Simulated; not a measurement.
# S8Mg2Sc4, r2SCAN: a self-consistent calculation at fixed positions

Program: an electronic-structure code (development build), plane waves with its own PAW datasets. The cell matches entry 1536490 of the Crystallography Open Database, at 1.008 times its volume per atom.

## Input

Lengths are in Å, energies in eV and positions fractional. Keys for the starting density, mixing and convergence are left out.

```yaml
crystal:
  lattice:
    - [0.0, 5.327557, 5.327557]
    - [5.327557, 0.0, 5.327557]
    - [5.327557, 5.327557, 0.0]
  atoms:
    - { symbol: S, position: [0.383, 0.383, 0.383] }
    - { symbol: S, position: [0.399, 0.867, 0.867] }
    - { symbol: S, position: [0.383, 0.383, 0.851] }
    - { symbol: S, position: [0.867, 0.399, 0.867] }
    - { symbol: S, position: [0.851, 0.383, 0.383] }
    - { symbol: S, position: [0.867, 0.867, 0.867] }
    - { symbol: S, position: [0.383, 0.851, 0.383] }
    - { symbol: S, position: [0.867, 0.867, 0.399] }
    - { symbol: Mg, position: [0.0, 0.0, 0.0] }
    - { symbol: Mg, position: [0.25, 0.25, 0.25] }
    - { symbol: Sc, position: [0.625, 0.625, 0.625] }
    - { symbol: Sc, position: [0.125, 0.625, 0.625] }
    - { symbol: Sc, position: [0.625, 0.625, 0.125] }
    - { symbol: Sc, position: [0.625, 0.125, 0.625] }
kpoints:
  mp_grid: { grid: [3, 3, 3], shift: [0.0, 0.0, 0.0] }
magnetization:
  spin_polarized: false
scf:
  occupations: { method: gaussian, width: 0.2496 }
  lower_state_search: "off"
hamiltonian:
  pseudopotentials: { kind: paw }
  xc: r2scan
basis:
  ecutwfc: 500
```

## Result

- Free energy: -19690.6409 eV per cell, -1406.4744 eV per atom (its zero depends on the PAW datasets)
- Energy extrapolated to zero smearing: -19690.6409 eV per cell
- Valence electrons: 112
- k-points at the start of the run: 4
- Spin: not polarised

Electrons near each atom are the smooth valence density's integral over a sphere (radii in Å: S 1.32, Mg 1.40, Sc 1.40). The spheres may overlap, only waves up to 11 Å⁻¹ are summed, and the values aren't ionic charges.

| Atom | Electrons |
|---|---|
| S 1 | 5.47 |
| S 2 | 5.47 |
| S 3 | 5.47 |
| S 4 | 5.47 |
| S 5 | 5.47 |
| S 6 | 5.47 |
| S 7 | 5.47 |
| S 8 | 5.47 |
| Mg 9 | 9.02 |
| Mg 10 | 9.02 |
| Sc 11 | 9.51 |
| Sc 12 | 9.51 |
| Sc 13 | 9.51 |
| Sc 14 | 9.51 |

Long-wave Fourier components of the smooth valence density, as its integral over the cell times exp(-iG·r), in electrons:

| h k l | d, Å | Re | Im |
|---|---|---|---|
| 0 0 1 | 6.152 | -6.35 | 6.35 |
| 0 1 0 | 6.152 | -6.35 | 6.35 |
| 1 0 0 | 6.152 | -6.35 | 6.35 |
| 1 1 1 | 6.152 | -6.35 | -6.35 |
| 0 1 -1 | 3.767 | 15.6 | 0.00 |
| 1 0 -1 | 3.767 | 15.6 | 0.00 |
| 1 1 2 | 3.767 | 15.6 | 0.00 |
| 1 -1 0 | 3.767 | 15.6 | 0.00 |
| 1 2 1 | 3.767 | 15.6 | 0.00 |
| 2 1 1 | 3.767 | 15.6 | 0.00 |
| 0 1 2 | 3.213 | 16.1 | 16.1 |
| 0 2 1 | 3.213 | 16.1 | 16.1 |
| 1 0 2 | 3.213 | 16.1 | 16.1 |
| 1 1 -1 | 3.213 | 16.1 | -16.1 |

This state isn't known to be the ground state.
